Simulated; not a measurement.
# Be2P3, r2SCAN: a self-consistent calculation at fixed positions

Program: an electronic-structure code (development build), plane waves with its own PAW datasets. The cell is a crystal's, with a point defect. It was generated, and needn't be a real material.

## Input

Lengths are in Å, energies in eV and positions fractional. Keys for the starting density, mixing and convergence are left out.

```yaml
crystal:
  lattice:
    - [4.93008, 0.01455, 0.01006]
    - [0.016835, 5.738002, -0.005868]
    - [0.005755, -0.002902, 2.807337]
  atoms:
    - { symbol: Be, position: [0.993318, 0.998008, 0.003987] }
    - { symbol: Be, position: [0.479054, 0.483131, 0.523476] }
    - { symbol: P, position: [0.168545, 0.372682, 0.976483] }
    - { symbol: P, position: [0.640223, 0.133693, 0.568857] }
    - { symbol: P, position: [0.358533, 0.918734, 0.481283] }
kpoints:
  mp_grid: { grid: [4, 3, 6], shift: [0.5, 0.0, 0.5] }
magnetization:
  spin_polarized: false
scf:
  occupations: { method: fermi_dirac, width: 0.022 }
  lower_state_search: "off"
hamiltonian:
  pseudopotentials: { kind: paw }
  xc: r2scan
basis:
  ecutwfc: 500
```

## Result

- Free energy: -2461.0819 eV per cell, -492.2164 eV per atom (its zero depends on the PAW datasets)
- Energy extrapolated to zero smearing: -2461.0793 eV per cell
- Valence electrons: 19
- k-points at the start of the run: 36
- Spin: not polarised

Electrons near each atom are the smooth valence density's integral over a sphere (radii in Å: Be 1.31, P 1.39). The spheres may overlap, only waves up to 11 Å⁻¹ are summed, and the values aren't ionic charges.

| Atom | Electrons |
|---|---|
| Be 1 | 1.89 |
| Be 2 | 2.01 |
| P 3 | 4.48 |
| P 4 | 5.08 |
| P 5 | 4.98 |

Long-wave Fourier components of the smooth valence density, as its integral over the cell times exp(-iG·r), in electrons:

| h k l | d, Å | Re | Im |
|---|---|---|---|
| 0 1 0 | 5.738 | 3.11 | -3.84 |
| 1 0 0 | 4.930 | -2.62 | -3.20 |
| 1 1 0 | 3.750 | -0.88 | 0.94 |
| 1 -1 0 | 3.728 | -2.56 | 1.78 |
| 0 2 0 | 2.869 | 1.49 | 1.45 |
| 0 0 1 | 2.807 | -1.48 | 0.78 |
| 0 1 -1 | 2.524 | -2.47 | -0.61 |
| 0 1 1 | 2.520 | -1.37 | -0.53 |
| 1 2 0 | 2.486 | 2.19 | -0.26 |
| 1 -2 0 | 2.473 | -2.49 | -0.89 |
| 2 0 0 | 2.465 | -0.43 | -0.66 |
| 1 0 1 | 2.444 | 1.90 | -0.92 |
| 1 0 -1 | 2.435 | 2.40 | -0.58 |
| 2 1 0 | 2.270 | -1.22 | 0.48 |

This state isn't known to be the ground state.
